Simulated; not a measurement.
# NaP, a composed functional: a self-consistent calculation at fixed positions

Program: an electronic-structure code (development build), plane waves with its own PAW datasets. The system is an isolated atom, molecule or cluster in a periodic box.

## Input

Lengths are in Å, energies in eV and positions fractional. Keys for the starting density, mixing and convergence are left out.

```yaml
crystal:
  lattice:
    - [12.310923, 0.0, 0.0]
    - [0.0, 12.030778, 0.0]
    - [0.0, 0.0, 12.943685]
  atoms:
    - { symbol: Na, position: [0.454206212, 0.455649363, 0.431643961], spin: 4.0 }
    - { symbol: P, position: [0.545793788, 0.544350637, 0.568356039], spin: 0.0 }
kpoints:
  mp_grid: { grid: [1, 1, 1], shift: [0.0, 0.0, 0.0] }
magnetization:
  spin_polarized: true
scf:
  occupations: { method: gaussian, width: 0.0483 }
hamiltonian:
  pseudopotentials: { kind: paw }
  xc: { exchange: b88, correlation: lyp }
basis:
  ecutwfc: 420
```

## Result

- Free energy: -2246.4460 eV per cell, -1123.2230 eV per atom (its zero depends on the PAW datasets)
- Energy extrapolated to zero smearing: -2246.4460 eV per cell
- Valence electrons: 14
- k-points at the start of the run: 1
- Spin: collinear
- Total spin moment of the cell: about 2.0 μB

Electrons near each atom are the smooth valence density's integral over a sphere (radii in Å: Na 1.40, P 1.39). The spheres may overlap, only waves up to 11 Å⁻¹ are summed, and the values aren't ionic charges. The spin moments are the program's own, from other spheres that don't overlap.

| Atom | Electrons | Spin moment, μB |
|---|---|---|
| Na 1 | 8.38 | 0.00 |
| P 2 | 3.97 | 0.83 |

Long-wave Fourier components of the smooth valence density, as its integral over the cell times exp(-iG·r), in electrons:

| h k l | d, Å | Re | Im |
|---|---|---|---|
| 0 0 1 | 12.944 | -12.3 | -1.33 |
| 1 0 0 | 12.311 | -12.9 | -0.90 |
| 0 1 0 | 12.031 | -12.9 | -0.88 |
| 1 0 1 | 8.920 | 9.84 | 2.26 |
| 1 0 -1 | 8.920 | 12.9 | -0.48 |
| 0 1 1 | 8.812 | 9.89 | 2.24 |
| 0 1 -1 | 8.812 | 12.8 | -0.51 |
| 1 1 0 | 8.604 | 10.9 | 1.84 |
| 1 -1 0 | 8.604 | 12.9 | 0.03 |
| 1 1 1 | 7.166 | -6.89 | -3.09 |
| 1 1 -1 | 7.166 | -12.4 | -0.48 |
| 1 -1 1 | 7.166 | -11.3 | -1.52 |
| 1 -1 -1 | 7.166 | -11.4 | 1.46 |
| 0 0 2 | 6.472 | 8.04 | 2.85 |

This state isn't known to be the ground state.
